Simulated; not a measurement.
# Ag4Yb2, PBE: a self-consistent calculation at fixed positions

Program: an electronic-structure code (development build), plane waves with its own PAW datasets. The cell is strained, with displaced atoms. It was generated, and needn't be a real material.

## Input

Lengths are in Å, energies in eV and positions fractional. Keys for the starting density, mixing and convergence are left out.

```yaml
crystal:
  lattice:
    - [-2.348193, 3.638005, 4.122455]
    - [4.716021, 0.012646, 7.4e-05]
    - [2.367698, 3.655069, -4.126347]
  atoms:
    - { symbol: Ag, position: [0.212488, 0.170044, 0.868484] }
    - { symbol: Ag, position: [0.607549, 0.17576, 0.279071] }
    - { symbol: Ag, position: [0.77486, 0.850498, 0.103599] }
    - { symbol: Ag, position: [0.396814, 0.833386, 0.734349] }
    - { symbol: Yb, position: [0.870611, 0.619113, 0.602943] }
    - { symbol: Yb, position: [0.113189, 0.353196, 0.379333] }
kpoints:
  mp_grid: { grid: [4, 5, 4], shift: [0.5, 0.5, 0.0] }
magnetization:
  spin_polarized: true
scf:
  occupations: { method: fermi_dirac }
hamiltonian:
  pseudopotentials: { kind: paw }
  xc: pbe
basis:
  ecutwfc: 420
```

## Result

- Free energy: -57951.9397 eV per cell, -9658.6566 eV per atom (its zero depends on the PAW datasets)
- Energy extrapolated to zero smearing: -57951.8427 eV per cell
- Valence electrons: 124
- k-points at the start of the run: 40
- Spin: collinear, with every site's spin moment under 0.01 μB

Electrons near each atom are the smooth valence density's integral over a sphere (radii in Å: Ag 1.40, Yb 1.40). The spheres may overlap, only waves up to 11 Å⁻¹ are summed, and the values aren't ionic charges.

| Atom | Electrons |
|---|---|
| Ag 1 | 18.14 |
| Ag 2 | 18.11 |
| Ag 3 | 18.14 |
| Ag 4 | 18.12 |
| Yb 5 | 22.10 |
| Yb 6 | 22.12 |

Long-wave Fourier components of the smooth valence density, as its integral over the cell times exp(-iG·r), in electrons:

| h k l | d, Å | Re | Im |
|---|---|---|---|
| 0 0 1 | 5.467 | -12.0 | 0.58 |
| 1 0 0 | 5.461 | 10.5 | 2.17 |
| 1 0 -1 | 4.124 | -34.9 | 0.34 |
| 0 1 0 | 4.094 | 5.08 | -3.68 |
| 1 -1 -1 | 4.094 | 4.04 | 3.46 |
| 0 1 1 | 3.970 | 2.09 | 2.84 |
| 1 -1 0 | 3.950 | 1.33 | 2.45 |
| 1 0 1 | 3.647 | 7.35 | -2.09 |
| 1 -1 -2 | 2.861 | 43.1 | -2.32 |
| 1 1 0 | 2.859 | -45.0 | -4.13 |
| 0 1 -1 | 2.854 | 46.9 | 1.90 |
| 2 -1 -1 | 2.852 | -48.2 | 0.34 |
| 0 0 2 | 2.733 | -15.2 | 2.83 |
| 2 0 0 | 2.730 | -14.5 | -1.72 |

This state isn't known to be the ground state.
